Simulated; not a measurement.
# TbO2, a composed functional: a self-consistent calculation at fixed positions

Program: an electronic-structure code (development build), plane waves with its own PAW datasets. The cell matches entry 4124781 of the Crystallography Open Database, at 0.977 times its volume per atom.

## Input

Lengths are in Å, energies in eV and positions fractional. Keys for the starting density, mixing and convergence are left out.

```yaml
crystal:
  lattice:
    - [0.0, 2.586007, 2.586007]
    - [2.586007, 0.0, 2.586007]
    - [2.586007, 2.586007, 0.0]
  atoms:
    - { symbol: Tb, position: [0.0, 0.0, 0.0] }
    - { symbol: O, position: [0.25, 0.25, 0.25] }
    - { symbol: O, position: [0.75, 0.75, 0.75] }
kpoints:
  mp_grid: { grid: [4, 4, 4], shift: [0, 0, 0] }
magnetization:
  spin_polarized: false
scf:
  occupations: { method: fermi_dirac }
hamiltonian:
  pseudopotentials: { kind: paw }
  xc:
    exchange: pbe
    correlation: pbe
    exx: { coeff: 0.485, omega: 0.275 }
basis:
  ecutwfc: 420
```

## Result

The hybrid ran on the mesh above. Its free energy and density were then corrected to a 6×6×6 mesh, by adding the change that a PBE run showed between the two meshes.

- Free energy: -11075.4299 eV per cell, -3691.8100 eV per atom (its zero depends on the PAW datasets)
- Valence electrons: 31
- Spin: not polarised

Electrons near each atom are the smooth valence density's integral over a sphere (radii in Å: Tb 1.40, O 0.95). The spheres may overlap, only waves up to 11 Å⁻¹ are summed, and the values aren't ionic charges.

| Atom | Electrons |
|---|---|
| Tb 1 | 17.07 |
| O 2 | 5.75 |
| O 3 | 5.75 |

Long-wave Fourier components of the smooth valence density, as its integral over the cell times exp(-iG·r), in electrons:

| h k l | d, Å | Re | Im |
|---|---|---|---|
| 0 0 1 | 2.986 | 11.5 | 0.00 |
| 0 1 0 | 2.986 | 11.5 | 0.00 |
| 1 0 0 | 2.986 | 11.5 | 0.00 |
| 1 1 1 | 2.986 | 11.5 | 0.00 |
| 0 1 1 | 2.586 | 1.89 | 0.00 |
| 1 0 1 | 2.586 | 2.08 | 0.00 |
| 1 1 0 | 2.586 | 2.08 | 0.00 |
| 1 2 1 | 1.829 | 12.0 | 0.00 |
| 2 1 1 | 1.829 | 11.8 | 0.00 |
| 0 1 -1 | 1.829 | 11.8 | 0.00 |
| 1 0 -1 | 1.829 | 12.0 | 0.00 |
| 1 1 2 | 1.829 | 12.0 | 0.00 |
| 1 -1 0 | 1.829 | 12.0 | 0.00 |
| 0 1 2 | 1.559 | 4.99 | 0.00 |

A later search on this cell and these settings reached a lower state, so the state above isn't the ground state.
